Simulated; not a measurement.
# B8Ir12Y3, r2SCAN: a self-consistent calculation at fixed positions

Program: an electronic-structure code (development build), plane waves with its own PAW datasets. The cell is a crystal's, with a point defect. It was generated, and needn't be a real material.

## Input

Lengths are in Å, energies in eV and positions fractional. Keys for the starting density, mixing and convergence are left out.

```yaml
crystal:
  lattice:
    - [8.278053, 4.66214, 0.009554]
    - [2.849302, -4.817768, -0.00738]
    - [0.132348, -0.012346, -6.489539]
  atoms:
    - { symbol: B, position: [0.159658, 0.505406, 0.983082] }
    - { symbol: B, position: [0.166426, 0.493075, 0.495046] }
    - { symbol: B, position: [0.67917, 0.008627, 0.995614] }
    - { symbol: B, position: [0.669986, 0.031154, 0.484489] }
    - { symbol: B, position: [0.356656, 0.015699, 0.998205] }
    - { symbol: B, position: [0.349651, 0.980928, 0.467185] }
    - { symbol: B, position: [0.799492, 0.501527, 0.971714] }
    - { symbol: B, position: [0.822851, 0.51451, 0.518795] }
    - { symbol: Ir, position: [0.24831, 0.743646, 0.244298] }
    - { symbol: Ir, position: [0.246706, 0.741525, 0.791702] }
    - { symbol: Ir, position: [0.766601, 0.25698, 0.245668] }
    - { symbol: Ir, position: [0.752558, 0.263194, 0.764089] }
    - { symbol: Ir, position: [0.002036, 0.501565, 0.254989] }
    - { symbol: Ir, position: [0.000666, 0.504952, 0.773751] }
    - { symbol: Ir, position: [0.497819, 0.046009, 0.239335] }
    - { symbol: Ir, position: [0.494804, 0.003924, 0.770583] }
    - { symbol: Ir, position: [0.260979, 0.246773, 0.278573] }
    - { symbol: Ir, position: [0.253102, 0.238442, 0.732581] }
    - { symbol: Ir, position: [0.751055, 0.739979, 0.223862] }
    - { symbol: Ir, position: [0.757107, 0.740293, 0.717478] }
    - { symbol: "Y", position: [0.995309, 0.999975, 0.491927] }
    - { symbol: "Y", position: [0.516797, 0.472095, 0.984643] }
    - { symbol: "Y", position: [0.518891, 0.496547, 0.501503] }
kpoints:
  mp_grid: { grid: [2, 3, 3], shift: [0.0, 0.5, 0.5] }
magnetization:
  spin_polarized: false
scf:
  occupations: { method: gaussian, width: 0.146 }
  lower_state_search: "off"
hamiltonian:
  pseudopotentials: { kind: paw }
  xc: r2scan
basis:
  ecutwfc: 500
```

## Result

- Free energy: -156224.5485 eV per cell, -6792.3717 eV per atom (its zero depends on the PAW datasets)
- Energy extrapolated to zero smearing: -156224.5026 eV per cell
- Valence electrons: 261
- k-points at the start of the run: 10
- Spin: not polarised

Electrons near each atom are the smooth valence density's integral over a sphere (radii in Å: B 1.15, Ir 1.40, Y 1.40). The spheres may overlap, only waves up to 11 Å⁻¹ are summed, and the values aren't ionic charges.

| Atom | Electrons |
|---|---|
| B 1 | 3.17 |
| B 2 | 2.92 |
| B 3 | 2.91 |
| B 4 | 2.75 |
| B 5 | 3.21 |
| B 6 | 3.04 |
| B 7 | 3.31 |
| B 8 | 3.19 |
| Ir 9 | 16.05 |
| Ir 10 | 16.11 |
| Ir 11 | 16.19 |
| Ir 12 | 16.41 |
| Ir 13 | 16.06 |
| Ir 14 | 16.18 |
| Ir 15 | 16.43 |
| Ir 16 | 16.29 |
| Ir 17 | 16.25 |
| Ir 18 | 16.07 |
| Ir 19 | 16.13 |
| Ir 20 | 16.41 |
| Y 21 | 8.69 |
| Y 22 | 8.89 |
| Y 23 | 8.80 |

Long-wave Fourier components of the smooth valence density, as its integral over the cell times exp(-iG·r), in electrons:

| h k l | d, Å | Re | Im |
|---|---|---|---|
| 1 0 0 | 9.497 | -8.88 | 2.31 |
| 0 0 1 | 6.489 | -2.94 | 0.01 |
| 0 1 0 | 5.596 | -12.6 | -5.89 |
| 1 0 1 | 5.397 | -10.1 | 0.26 |
| 1 0 -1 | 5.320 | -8.38 | 1.37 |
| 1 1 0 | 4.866 | -39.1 | 2.10 |
| 1 -1 0 | 4.777 | -39.6 | -12.6 |
| 2 0 0 | 4.749 | -39.5 | 3.74 |
| 0 1 1 | 4.265 | -9.23 | 2.23 |
| 0 1 -1 | 4.211 | -3.22 | 5.74 |
| 1 1 1 | 3.930 | 1.85 | 0.81 |
| 2 0 1 | 3.861 | -1.83 | -0.99 |
| 1 1 -1 | 3.857 | -4.73 | 1.65 |
| 1 -1 -1 | 3.853 | -18.9 | -1.67 |

This state isn't known to be the ground state.
